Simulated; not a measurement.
# TaO2, a composed functional: a self-consistent calculation at fixed positions

Program: an electronic-structure code (development build), plane waves with its own PAW datasets. The system is an isolated atom, molecule or cluster in a periodic box.

## Input

Lengths are in Å, energies in eV and positions fractional. Keys for the starting density, mixing and convergence are left out.

```yaml
crystal:
  lattice:
    - [12.009618, 0.0, 0.0]
    - [0.0, 12.009618, 0.0]
    - [0.0, 0.0, 12.009618]
  atoms:
    - { symbol: Ta, position: [0.5, 0.5, 0.5] }
    - { symbol: O, position: [0.655132044, 0.5, 0.5] }
    - { symbol: O, position: [0.5, 0.5, 0.655132044] }
kpoints:
  mp_grid: { grid: [1, 1, 1], shift: [0.0, 0.0, 0.0] }
magnetization:
  spin_polarized: true
scf:
  occupations: { method: fermi_dirac }
hamiltonian:
  pseudopotentials: { kind: paw }
  xc: { exchange: rpbe, correlation: pbe }
basis:
  ecutwfc: 420
```

## Result

- Free energy: -11080.0810 eV per cell, -3693.3603 eV per atom (its zero depends on the PAW datasets)
- Energy extrapolated to zero smearing: -11080.0803 eV per cell
- Valence electrons: 25
- k-points at the start of the run: 1
- Spin: collinear
- Total spin moment of the cell: about 1.0 μB

Electrons near each atom are the smooth valence density's integral over a sphere (radii in Å: Ta 1.40, O 0.95). The spheres may overlap, only waves up to 11 Å⁻¹ are summed, and the values aren't ionic charges. The spin moments are the program's own, from other spheres that don't overlap.

| Atom | Electrons | Spin moment, μB |
|---|---|---|
| Ta 1 | 11.49 | 0.20 |
| O 2 | 5.53 | -0.08 |
| O 3 | 5.53 | -0.08 |

Long-wave Fourier components of the smooth valence density, as its integral over the cell times exp(-iG·r), in electrons:

| h k l | d, Å | Re | Im |
|---|---|---|---|
| 0 0 1 | 12.010 | -21.4 | 5.25 |
| 0 1 0 | 12.010 | -24.1 | 0.00 |
| 1 0 0 | 12.010 | -21.4 | 5.25 |
| 0 1 1 | 8.492 | 20.6 | -5.12 |
| 0 1 -1 | 8.492 | 20.6 | 5.12 |
| 1 0 1 | 8.492 | 18.0 | -10.2 |
| 1 0 -1 | 8.492 | 17.9 | 0.00 |
| 1 1 0 | 8.492 | 20.6 | -5.12 |
| 1 -1 0 | 8.492 | 20.6 | -5.12 |
| 1 1 1 | 6.934 | -17.4 | 10.0 |
| 1 1 -1 | 6.934 | -17.3 | 0.00 |
| 1 -1 1 | 6.934 | -17.4 | 10.0 |
| 1 -1 -1 | 6.934 | -17.3 | 0.00 |
| 0 0 2 | 6.005 | 13.8 | -5.50 |

This state isn't known to be the ground state.
